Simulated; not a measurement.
# Te2I2Bi2H4S2, r2SCAN: a self-consistent calculation at fixed positions

Program: an electronic-structure code (development build), plane waves with its own PAW datasets. The cell is a stack of two films. It was generated, and needn't be a real material.

## Input

Lengths are in Å, energies in eV and positions fractional. Keys for the starting density, mixing and convergence are left out.

```yaml
crystal:
  lattice:
    - [4.18185, 0.062198, -0.004646]
    - [-2.144789, -3.679243, 0.078645]
    - [-0.023136, -0.438898, 21.200353]
  atoms:
    - { symbol: Te, position: [0.390947, 0.586081, 0.074205] }
    - { symbol: Te, position: [0.437099, 0.583227, 0.432619] }
    - { symbol: I, position: [0.767436, 0.270035, 0.167163] }
    - { symbol: I, position: [0.846369, 0.258243, 0.534361] }
    - { symbol: Bi, position: [0.062286, 0.90455, 0.265811] }
    - { symbol: Bi, position: [0.094869, 0.908306, 0.621111] }
    - { symbol: H, position: [0.260691, 0.569158, 0.818849] }
    - { symbol: H, position: [0.53076, 0.314875, 0.959694] }
    - { symbol: H, position: [0.6451, 0.342428, 0.760441] }
    - { symbol: H, position: [0.847346, 0.837989, 0.88623] }
    - { symbol: S, position: [0.879191, 0.843834, 0.77806] }
    - { symbol: S, position: [0.151332, 0.526231, 0.93763] }
kpoints:
  mp_grid: { grid: [5, 5, 1], shift: [0.5, 0.5, 0.0] }
magnetization:
  spin_polarized: false
scf:
  occupations: { method: fermi_dirac, width: 0.0522 }
  lower_state_search: "off"
hamiltonian:
  pseudopotentials: { kind: paw }
  xc: r2scan
basis:
  ecutwfc: 500
```

## Result

- Free energy: -55730.9737 eV per cell, -4644.2478 eV per atom (its zero depends on the PAW datasets)
- Energy extrapolated to zero smearing: -55730.9475 eV per cell
- Valence electrons: 112
- k-points at the start of the run: 13
- Spin: not polarised

Electrons near each atom are the smooth valence density's integral over a sphere (radii in Å: Te 1.40, I 1.40, Bi 1.40, H 0.66, S 1.32). The spheres may overlap, only waves up to 11 Å⁻¹ are summed, and the values aren't ionic charges.

| Atom | Electrons |
|---|---|
| Te 1 | 13.94 |
| Te 2 | 13.95 |
| I 3 | 14.97 |
| I 4 | 15.01 |
| Bi 5 | 12.65 |
| Bi 6 | 12.73 |
| H 7 | 0.40 |
| H 8 | 0.40 |
| H 9 | 0.45 |
| H 10 | 0.38 |
| S 11 | 4.89 |
| S 12 | 4.84 |

Long-wave Fourier components of the smooth valence density, as its integral over the cell times exp(-iG·r), in electrons:

| h k l | d, Å | Re | Im |
|---|---|---|---|
| 0 0 1 | 21.186 | -11.8 | -18.2 |
| 0 0 2 | 10.593 | 10.7 | -24.5 |
| 0 0 3 | 7.062 | -18.2 | 4.40 |
| 0 0 4 | 5.297 | -0.26 | -2.08 |
| 0 0 5 | 4.237 | 3.79 | -5.69 |
| 1 -1 0 | 3.674 | -1.20 | 9.11 |
| 0 1 0 | 3.645 | -7.33 | 1.38 |
| 1 -1 -1 | 3.633 | -8.02 | 0.54 |
| 0 1 1 | 3.617 | -13.1 | 8.94 |
| 1 -1 1 | 3.606 | 1.74 | 7.15 |
| 1 0 0 | 3.581 | 9.23 | 1.28 |
| 0 1 -1 | 3.567 | -5.18 | -4.37 |
| 1 0 1 | 3.542 | -6.95 | 3.98 |
| 0 0 6 | 3.531 | -17.6 | 11.2 |

This state isn't known to be the ground state.
